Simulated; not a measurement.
# SnF4Cu2Zn, a composed functional: a self-consistent calculation at fixed positions

Program: an electronic-structure code (development build), plane waves with its own PAW datasets. The cell is a known structure type with other elements put in, then strained and with its atoms displaced. It was generated, and needn't be a real material.

## Input

Lengths are in Å, energies in eV and positions fractional. Keys for the starting density, mixing and convergence are left out.

```yaml
crystal:
  lattice:
    - [0.040807, 5.030969, -0.112761]
    - [5.139541, 0.040807, 0.002898]
    - [2.587285, 2.648266, -4.843208]
  atoms:
    - { symbol: Sn, position: [0.507618, 0.523261, 0.997259] }
    - { symbol: F, position: [0.63022, 0.645936, 0.253752] }
    - { symbol: F, position: [0.373308, 0.897815, 0.742052] }
    - { symbol: F, position: [0.118742, 0.103522, 0.261341] }
    - { symbol: F, position: [0.886685, 0.386217, 0.749193] }
    - { symbol: Cu, position: [0.779863, 0.279364, 0.47279] }
    - { symbol: Cu, position: [0.196964, 0.705984, 0.533148] }
    - { symbol: Zn, position: [0.01816, 0.98753, 0.008535] }
kpoints:
  mp_grid: { grid: [4, 4, 4], shift: [0.0, 0.0, 0.5] }
magnetization:
  spin_polarized: false
scf:
  occupations: { method: fermi_dirac }
  lower_state_search: "off"
hamiltonian:
  pseudopotentials: { kind: paw }
  xc: { exchange: { b88: 0.84, slater: 0.16 }, correlation: lyp }
basis:
  ecutwfc: 420
```

## Result

- Free energy: -25772.1354 eV per cell, -3221.5169 eV per atom (its zero depends on the PAW datasets)
- Energy extrapolated to zero smearing: -25772.1201 eV per cell
- Valence electrons: 92
- k-points at the start of the run: 32
- Spin: not polarised

Electrons near each atom are the smooth valence density's integral over a sphere (radii in Å: Sn 1.40, F 0.96, Cu 1.40, Zn 1.40). The spheres may overlap, only waves up to 11 Å⁻¹ are summed, and the values aren't ionic charges.

| Atom | Electrons |
|---|---|
| Sn 1 | 12.17 |
| F 2 | 6.71 |
| F 3 | 6.70 |
| F 4 | 6.70 |
| F 5 | 6.75 |
| Cu 6 | 18.27 |
| Cu 7 | 18.68 |
| Zn 8 | 11.19 |

Long-wave Fourier components of the smooth valence density, as its integral over the cell times exp(-iG·r), in electrons:

| h k l | d, Å | Re | Im |
|---|---|---|---|
| 0 0 1 | 4.785 | -13.2 | 0.25 |
| 1 0 1 | 4.536 | -2.39 | -1.05 |
| 0 1 0 | 4.531 | -6.64 | 2.79 |
| 0 1 1 | 4.524 | 1.91 | 0.78 |
| 1 0 0 | 4.368 | 8.63 | -0.09 |
| 1 1 1 | 3.623 | -11.4 | -6.25 |
| 1 -1 0 | 3.565 | -13.0 | -2.51 |
| 1 1 2 | 2.933 | 46.6 | 21.2 |
| 1 -1 1 | 2.906 | 44.9 | -22.0 |
| 1 1 0 | 2.845 | 39.3 | -19.6 |
| 1 -1 -1 | 2.813 | 42.3 | 21.7 |
| 1 0 2 | 2.751 | -3.63 | -1.03 |
| 0 1 -1 | 2.712 | 10.2 | 3.64 |
| 0 1 2 | 2.708 | 4.08 | -0.03 |

This state isn't known to be the ground state.
